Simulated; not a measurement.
# Cl6Ru2, PBE: a self-consistent calculation at fixed positions

Program: an electronic-structure code (development build), plane waves with its own PAW datasets. The cell is a known structure type with other elements put in, at an estimated volume. It was generated, and needn't be a real material.

## Input

Lengths are in Å, energies in eV and positions fractional. Keys for the starting density, mixing and convergence are left out.

```yaml
crystal:
  lattice:
    - [3.089539, 5.351234, 0.0]
    - [-3.089539, 5.351234, 0.0]
    - [0.0, 0.0, 5.576093]
  atoms:
    - { symbol: Cl, position: [0.31, 0.69, 0.25] }
    - { symbol: Cl, position: [0.31, 0.0, 0.75] }
    - { symbol: Cl, position: [0.0, 0.31, 0.25] }
    - { symbol: Cl, position: [0.69, 0.31, 0.75] }
    - { symbol: Cl, position: [0.69, 0.0, 0.25] }
    - { symbol: Cl, position: [0.0, 0.69, 0.75] }
    - { symbol: Ru, position: [0.0, 0.0, 0.0], spin: 2, spin_axis: [-0.07218, -0.83318, -0.54827] }
    - { symbol: Ru, position: [0.0, 0.0, 0.5], spin: 2, spin_axis: [0.81897, 0.24851, -0.51723] }
kpoints:
  mp_grid: { grid: [4, 4, 3], shift: [0.0, 0.0, 0.5] }
magnetization:
  noncollinear: true
  spin_orbit: false
scf:
  occupations: { method: fermi_dirac }
hamiltonian:
  pseudopotentials: { kind: paw }
  xc: pbe
basis:
  ecutwfc: 420
```

## Result

- Free energy: -18238.8513 eV per cell, -2279.8564 eV per atom (its zero depends on the PAW datasets)
- Energy extrapolated to zero smearing: -18238.7749 eV per cell
- Valence electrons: 74
- k-points at the start of the run: 8
- Spin: spinor wavefunctions, with every site's spin moment under 0.01 μB

Electrons near each atom are the smooth valence density's integral over a sphere (radii in Å: Cl 1.28, Ru 1.40). The spheres may overlap, only waves up to 11 Å⁻¹ are summed, and the values aren't ionic charges.

| Atom | Electrons |
|---|---|
| Cl 1 | 6.24 |
| Cl 2 | 6.24 |
| Cl 3 | 6.24 |
| Cl 4 | 6.24 |
| Cl 5 | 6.24 |
| Cl 6 | 6.24 |
| Ru 7 | 15.27 |
| Ru 8 | 15.27 |

Long-wave Fourier components of the smooth valence density, as the integral over the cell of the density times exp(-iG·r), in electrons:

| h k l | d, Å | Re | Im |
|---|---|---|---|
| 0 1 0 | 5.351 | 29.6 | 0.00 |
| 1 0 0 | 5.351 | 29.6 | 0.00 |
| 1 1 0 | 5.351 | 29.6 | 0.00 |
| 1 2 0 | 3.090 | 9.17 | 0.00 |
| 1 -1 0 | 3.090 | 9.17 | 0.00 |
| 2 1 0 | 3.090 | 9.17 | 0.00 |
| 0 0 2 | 2.788 | -0.88 | 0.00 |
| 1 2 1 | 2.702 | 14.8 | 0.00 |
| 1 2 -1 | 2.702 | -14.8 | 0.00 |
| 1 -1 1 | 2.702 | 14.8 | 0.00 |
| 1 -1 -1 | 2.702 | -14.8 | 0.00 |
| 2 1 1 | 2.702 | -14.8 | 0.00 |
| 2 1 -1 | 2.702 | 14.8 | 0.00 |
| 0 2 0 | 2.676 | 14.1 | 0.00 |

This state isn't known to be the ground state.
